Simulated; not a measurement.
# Pt8Rb4Au2P2, PBE: a self-consistent calculation at fixed positions

Program: an electronic-structure code (development build), plane waves with its own PAW datasets. The cell is a known structure type with other elements put in, then strained and with its atoms displaced. It was generated, and needn't be a real material.

## Input

Lengths are in Å, energies in eV and positions fractional. Keys for the starting density, mixing and convergence are left out.

```yaml
crystal:
  lattice:
    - [6.385139, -0.002952, -0.00448]
    - [-0.003048, 6.590508, -0.000904]
    - [-0.614981, -0.000962, 9.069819]
  atoms:
    - { symbol: Pt, position: [0.858051, 0.483627, 0.234938] }
    - { symbol: Pt, position: [0.128668, 0.976866, 0.781445] }
    - { symbol: Pt, position: [0.109711, 0.510335, 0.774862] }
    - { symbol: Pt, position: [0.882932, 0.980734, 0.220684] }
    - { symbol: Rb, position: [0.412423, 0.265914, 0.149118] }
    - { symbol: Rb, position: [0.59299, 0.794375, 0.859054] }
    - { symbol: Pt, position: [0.294311, 0.227276, 0.497499] }
    - { symbol: Pt, position: [0.708976, 0.721767, 0.492966] }
    - { symbol: Au, position: [0.982847, 0.525016, 0.008455] }
    - { symbol: Au, position: [0.00426, 0.996607, 0.004998] }
    - { symbol: P, position: [0.266941, 0.247661, 0.72736] }
    - { symbol: P, position: [0.723298, 0.761313, 0.280333] }
    - { symbol: Rb, position: [0.775419, 0.274517, 0.538905] }
    - { symbol: Rb, position: [0.202333, 0.740869, 0.455961] }
    - { symbol: Pt, position: [0.541281, 0.262982, 0.837259] }
    - { symbol: Pt, position: [0.429103, 0.746641, 0.160585] }
kpoints:
  mp_grid: { grid: [3, 3, 2], shift: [0.0, 0.0, 0.0] }
magnetization:
  spin_polarized: false
scf:
  occupations: { method: fermi_dirac }
  lower_state_search: "off"
hamiltonian:
  pseudopotentials: { kind: paw }
  xc: pbe
basis:
  ecutwfc: 420
```

## Result

- Free energy: -141052.7694 eV per cell, -8815.7981 eV per atom (its zero depends on the PAW datasets)
- Energy extrapolated to zero smearing: -141052.6899 eV per cell
- Valence electrons: 228
- k-points at the start of the run: 10
- Spin: not polarised

Electrons near each atom are the smooth valence density's integral over a sphere (radii in Å: Pt 1.40, Rb 1.40, Au 1.40, P 1.39). The spheres may overlap, only waves up to 11 Å⁻¹ are summed, and the values aren't ionic charges.

| Atom | Electrons |
|---|---|
| Pt 1 | 17.39 |
| Pt 2 | 17.43 |
| Pt 3 | 17.31 |
| Pt 4 | 17.81 |
| Rb 5 | 7.53 |
| Rb 6 | 7.54 |
| Pt 7 | 17.07 |
| Pt 8 | 17.27 |
| Au 9 | 18.22 |
| Au 10 | 18.52 |
| P 11 | 7.24 |
| P 12 | 8.08 |
| Rb 13 | 7.55 |
| Rb 14 | 7.54 |
| Pt 15 | 17.26 |
| Pt 16 | 17.08 |

Long-wave Fourier components of the smooth valence density, as its integral over the cell times exp(-iG·r), in electrons:

| h k l | d, Å | Re | Im |
|---|---|---|---|
| 0 0 1 | 9.069 | 23.3 | -3.06 |
| 0 1 0 | 6.590 | -2.12 | 6.49 |
| 1 0 0 | 6.370 | 30.5 | 0.47 |
| 1 0 -1 | 5.389 | -9.65 | -0.53 |
| 0 1 -1 | 5.332 | -20.0 | 2.58 |
| 0 1 1 | 5.331 | 27.8 | 5.22 |
| 1 0 1 | 5.053 | 53.0 | -1.54 |
| 1 -1 0 | 4.582 | 17.4 | -15.8 |
| 1 1 0 | 4.578 | -15.7 | -1.15 |
| 0 0 2 | 4.535 | -6.31 | 1.86 |
| 1 -1 -1 | 4.173 | -31.3 | 4.84 |
| 1 1 -1 | 4.170 | 35.7 | 8.24 |
| 1 -1 1 | 4.012 | -0.08 | -2.41 |
| 1 1 1 | 4.008 | 2.89 | 3.32 |

This state isn't known to be the ground state.
